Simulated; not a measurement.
# Cu4S2O10, a composed functional: a self-consistent calculation at fixed positions

Program: an electronic-structure code (development build), plane waves with its own PAW datasets. The cell is a slab in vacuum. It was generated, and needn't be a real material.

## Input

Lengths are in Å, energies in eV and positions fractional. Keys for the starting density, mixing and convergence are left out.

```yaml
crystal:
  lattice:
    - [5.768376, 0.0, 0.0]
    - [2.23974, 5.422463, 0.0]
    - [0.0, 0.0, 16.043913]
  atoms:
    - { symbol: Cu, position: [0.551146, 0.044747, 0.049757] }
    - { symbol: Cu, position: [0.045484, 0.575425, 0.04586] }
    - { symbol: Cu, position: [0.4684, 0.465529, 0.369576] }
    - { symbol: Cu, position: [0.093589, 0.053852, 0.140946] }
    - { symbol: S, position: [0.966392, 0.93752, 0.335227] }
    - { symbol: S, position: [0.590296, 0.571889, 0.176009] }
    - { symbol: O, position: [0.117618, 0.074817, 0.378973] }
    - { symbol: O, position: [0.447773, 0.424882, 0.146586] }
    - { symbol: O, position: [0.586096, 0.577778, 0.270865] }
    - { symbol: O, position: [0.98164, 0.954666, 0.242746] }
    - { symbol: O, position: [0.222555, 0.169941, 0.034883] }
    - { symbol: O, position: [0.918863, 0.899855, 0.057372] }
    - { symbol: O, position: [0.070559, 0.650062, 0.360659] }
    - { symbol: O, position: [0.873534, 0.487738, 0.15319] }
    - { symbol: O, position: [0.514346, 0.840336, 0.153439] }
    - { symbol: O, position: [0.685922, 0.060501, 0.364746] }
kpoints:
  mp_grid: { grid: [4, 4, 1], shift: [0.5, 0.5, 0.0] }
magnetization:
  spin_polarized: false
scf:
  occupations: { method: fermi_dirac }
  lower_state_search: "off"
hamiltonian:
  pseudopotentials: { kind: paw }
  xc: { exchange: { b88: 0.54, rpbe: 0.46 }, correlation: lda }
basis:
  ecutwfc: 420
```

## Result

- Free energy: -34255.1850 eV per cell, -2140.9491 eV per atom (its zero depends on the PAW datasets)
- Energy extrapolated to zero smearing: -34254.9313 eV per cell
- Valence electrons: 148
- k-points at the start of the run: 8
- Spin: not polarised

Electrons near each atom are the smooth valence density's integral over a sphere (radii in Å: Cu 1.40, S 1.32, O 0.95). The spheres may overlap, only waves up to 11 Å⁻¹ are summed, and the values aren't ionic charges.

| Atom | Electrons |
|---|---|
| Cu 1 | 18.80 |
| Cu 2 | 18.57 |
| Cu 3 | 18.11 |
| Cu 4 | 18.38 |
| S 5 | 8.65 |
| S 6 | 9.38 |
| O 7 | 5.73 |
| O 8 | 5.89 |
| O 9 | 5.89 |
| O 10 | 5.95 |
| O 11 | 5.58 |
| O 12 | 5.62 |
| O 13 | 5.72 |
| O 14 | 5.82 |
| O 15 | 5.91 |
| O 16 | 5.75 |

Long-wave Fourier components of the smooth valence density, as its integral over the cell times exp(-iG·r), in electrons:

| h k l | d, Å | Re | Im |
|---|---|---|---|
| 0 0 1 | 16.044 | 43.6 | -92.4 |
| 0 0 2 | 8.022 | 10.6 | -24.2 |
| 0 1 0 | 5.423 | 7.98 | 1.35 |
| 0 0 3 | 5.348 | 25.0 | -57.4 |
| 1 0 0 | 5.332 | 5.07 | -6.81 |
| 0 1 1 | 5.137 | 19.7 | -1.28 |
| 0 1 -1 | 5.137 | 14.7 | 3.44 |
| 1 0 1 | 5.059 | 12.6 | -4.50 |
| 1 0 -1 | 5.059 | 16.3 | -2.40 |
| 1 1 0 | 4.835 | 8.11 | 13.3 |
| 1 1 1 | 4.629 | -34.4 | -20.2 |
| 1 1 -1 | 4.629 | -32.6 | 21.7 |
| 0 1 2 | 4.492 | 7.30 | -23.9 |
| 0 1 -2 | 4.492 | 5.53 | 14.1 |

This state isn't known to be the ground state.
